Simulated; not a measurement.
# C2H6, PBE: a self-consistent calculation at fixed positions

Program: an electronic-structure code (development build), plane waves with its own PAW datasets. The system is an isolated atom, molecule or cluster in a periodic box.

## Input

Lengths are in Å, energies in eV and positions fractional. Keys for the starting density, mixing and convergence are left out.

```yaml
crystal:
  lattice:
    - [10.473475, 0.0, 0.0]
    - [0.0, 9.766499, 0.0]
    - [0.0, 0.0, 10.685244]
  atoms:
    - { symbol: C, position: [0.549209548, 0.493055599, 0.558801584] }
    - { symbol: C, position: [0.454671851, 0.500072885, 0.444886737] }
    - { symbol: H, position: [0.498359813, 0.451203975, 0.633019405] }
    - { symbol: H, position: [0.591307964, 0.598497156, 0.563403335] }
    - { symbol: H, position: [0.625599228, 0.426452741, 0.527688185] }
    - { symbol: H, position: [0.374400772, 0.561619465, 0.477998151] }
    - { symbol: H, position: [0.428632439, 0.401502844, 0.402256914] }
    - { symbol: H, position: [0.518898202, 0.561533359, 0.366980595] }
kpoints:
  mp_grid: { grid: [1, 1, 1], shift: [0.0, 0.0, 0.0] }
magnetization:
  spin_polarized: false
scf:
  occupations: { method: fermi_dirac }
  lower_state_search: "off"
hamiltonian:
  pseudopotentials: { kind: paw }
  xc: pbe
basis:
  ecutwfc: 420
```

## Result

- Free energy: -598.2795 eV per cell, -74.7849 eV per atom (its zero depends on the PAW datasets)
- Energy extrapolated to zero smearing: -598.2795 eV per cell
- Valence electrons: 14
- k-points at the start of the run: 1
- Spin: not polarised

Electrons near each atom are the smooth valence density's integral over a sphere (radii in Å: C 1.06, H 0.66). The spheres may overlap, only waves up to 11 Å⁻¹ are summed, and the values aren't ionic charges.

| Atom | Electrons |
|---|---|
| C 1 | 4.61 |
| C 2 | 4.43 |
| H 3 | 0.94 |
| H 4 | 0.84 |
| H 5 | 0.89 |
| H 6 | 0.88 |
| H 7 | 0.86 |
| H 8 | 0.74 |

Long-wave Fourier components of the smooth valence density, as its integral over the cell times exp(-iG·r), in electrons:

| h k l | d, Å | Re | Im |
|---|---|---|---|
| 0 0 1 | 10.685 | -12.1 | -0.07 |
| 1 0 0 | 10.473 | -12.3 | 0.30 |
| 0 1 0 | 9.767 | -12.7 | -0.15 |
| 1 0 1 | 7.480 | 9.17 | -0.18 |
| 1 0 -1 | 7.480 | 11.9 | -0.35 |
| 0 1 1 | 7.209 | 11.1 | 0.14 |
| 0 1 -1 | 7.209 | 10.8 | 0.09 |
| 1 1 0 | 7.143 | 11.3 | -0.10 |
| 1 -1 0 | 7.143 | 11.2 | -0.39 |
| 1 1 1 | 5.938 | -8.66 | 0.13 |
| 1 1 -1 | 5.938 | -10.8 | 0.07 |
| 1 -1 1 | 5.938 | -8.17 | 0.21 |
| 1 -1 -1 | 5.938 | -10.9 | 0.44 |
| 0 0 2 | 5.343 | 7.45 | 0.02 |

This state isn't known to be the ground state.
